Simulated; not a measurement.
# Si2Mn2Tm, PBE: a self-consistent calculation at fixed positions

Program: an electronic-structure code (development build), plane waves with its own PAW datasets. The cell is a crystal's, with a point defect. It was generated, and needn't be a real material.

## Input

Lengths are in Å, energies in eV and positions fractional. Keys for the starting density, mixing and convergence are left out.

```yaml
crystal:
  lattice:
    - [0.010006, 3.92307, 0.014566]
    - [3.955364, 0.010006, -0.0075]
    - [1.992683, 1.947122, -5.178743]
  atoms:
    - { symbol: Si, position: [0.758085, 0.247794, 0.480883] }
    - { symbol: Mn, position: [0.252057, 0.712643, 0.509726] }
    - { symbol: Tm, position: [0.004437, 0.061328, 0.964052] }
    - { symbol: Mn, position: [0.372419, 0.386148, 0.260772] }
    - { symbol: Si, position: [0.589114, 0.628471, 0.740246] }
kpoints:
  mp_grid: { grid: [5, 5, 4], shift: [0.5, 0.0, 0.0] }
magnetization:
  spin_polarized: true
scf:
  occupations: { method: methfessel_paxton, width: 0.011 }
hamiltonian:
  pseudopotentials: { kind: paw }
  xc: pbe
basis:
  ecutwfc: 420
```

## Result

- Free energy: -21981.2879 eV per cell, -4396.2576 eV per atom (its zero depends on the PAW datasets)
- Energy extrapolated to zero smearing: -21981.2879 eV per cell
- Valence electrons: 61
- k-points at the start of the run: 51
- Spin: collinear
- Total spin moment of the cell: about 2.6 μB

Electrons near each atom are the smooth valence density's integral over a sphere (radii in Å: Si 1.40, Mn 1.40, Tm 1.40). The spheres may overlap, only waves up to 11 Å⁻¹ are summed, and the values aren't ionic charges. The spin moments are the program's own, from other spheres that don't overlap.

| Atom | Electrons | Spin moment, μB |
|---|---|---|
| Si 1 | 3.79 | -0.03 |
| Mn 2 | 15.03 | -0.91 |
| Tm 3 | 20.87 | 1.42 |
| Mn 4 | 14.93 | 1.97 |
| Si 5 | 3.89 | 0.01 |

Long-wave Fourier components of the smooth valence density, as its integral over the cell times exp(-iG·r), in electrons:

| h k l | d, Å | Re | Im |
|---|---|---|---|
| 0 0 1 | 5.182 | 2.48 | -5.52 |
| 0 1 1 | 3.700 | 10.8 | -4.61 |
| 0 1 0 | 3.691 | 3.46 | -3.35 |
| 1 0 0 | 3.678 | 7.81 | -17.9 |
| 1 0 1 | 3.660 | 9.52 | 20.5 |
| 1 1 1 | 2.792 | 14.8 | -5.44 |
| 1 -1 0 | 2.778 | 14.3 | 8.88 |
| 0 1 2 | 2.607 | 22.0 | 14.4 |
| 1 0 -1 | 2.602 | 20.9 | -0.36 |
| 0 1 -1 | 2.597 | 21.8 | -22.8 |
| 0 0 2 | 2.591 | 12.8 | 6.53 |
| 1 0 2 | 2.583 | 19.6 | 2.75 |
| 1 1 0 | 2.461 | 22.5 | 4.93 |
| 1 -1 -1 | 2.457 | 21.7 | 8.38 |

This state isn't known to be the ground state. An open f shell has many self-consistent states, and a run often ends in a higher one.
